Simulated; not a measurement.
# Ge2ThRu2, PBE: a self-consistent calculation at fixed positions

Program: an electronic-structure code (development build), plane waves with its own PAW datasets. The cell is strained, with displaced atoms. It was generated, and needn't be a real material.

## Input

Lengths are in Å, energies in eV and positions fractional. Keys for the starting density, mixing and convergence are left out.

```yaml
crystal:
  lattice:
    - [0.118051, 4.19368, -0.083606]
    - [4.021072, 0.118051, 0.100838]
    - [1.952003, 2.253334, -5.136909]
  atoms:
    - { symbol: Ge, position: [0.392208, 0.389354, 0.246962] }
    - { symbol: Ge, position: [0.599474, 0.633159, 0.749573] }
    - { symbol: Th, position: [0.016445, 0.016362, 0.98828] }
    - { symbol: Ru, position: [0.732262, 0.250377, 0.514129] }
    - { symbol: Ru, position: [0.251959, 0.76593, 0.494938] }
kpoints:
  mp_grid: { grid: [5, 5, 4], shift: [0.5, 0.0, 0.5] }
magnetization:
  spin_polarized: false
scf:
  occupations: { method: fermi_dirac }
  lower_state_search: "off"
hamiltonian:
  pseudopotentials: { kind: paw }
  xc: pbe
basis:
  ecutwfc: 420
```

## Result

- Free energy: -33583.6074 eV per cell, -6716.7215 eV per atom (its zero depends on the PAW datasets)
- Energy extrapolated to zero smearing: -33583.5544 eV per cell
- Valence electrons: 72
- k-points at the start of the run: 50
- Spin: not polarised

Electrons near each atom are the smooth valence density's integral over a sphere (radii in Å: Ge 1.40, Th 1.40, Ru 1.40). The spheres may overlap, only waves up to 11 Å⁻¹ are summed, and the values aren't ionic charges.

| Atom | Electrons |
|---|---|
| Ge 1 | 13.59 |
| Ge 2 | 13.73 |
| Th 3 | 8.58 |
| Ru 4 | 15.49 |
| Ru 5 | 15.47 |

Long-wave Fourier components of the smooth valence density, as the integral over the cell of the density times exp(-iG·r), in electrons:

| h k l | d, Å | Re | Im |
|---|---|---|---|
| 0 0 1 | 5.138 | -18.6 | 1.36 |
| 1 0 1 | 3.933 | -7.52 | -0.69 |
| 1 0 0 | 3.822 | -13.1 | -1.14 |
| 0 1 0 | 3.802 | -8.85 | 0.47 |
| 0 1 1 | 3.676 | -9.27 | 0.72 |
| 1 1 1 | 2.986 | 3.54 | -0.57 |
| 1 -1 0 | 2.815 | 3.57 | -0.05 |
| 1 0 2 | 2.706 | 18.4 | 0.81 |
| 0 1 -1 | 2.671 | 13.3 | -1.48 |
| 1 0 -1 | 2.599 | 15.3 | -0.16 |
| 1 1 0 | 2.590 | 21.8 | -0.69 |
| 1 1 2 | 2.573 | 16.7 | -1.07 |
| 0 0 2 | 2.569 | 1.09 | -0.94 |
| 0 1 2 | 2.544 | 13.7 | -0.36 |

This state isn't known to be the ground state.
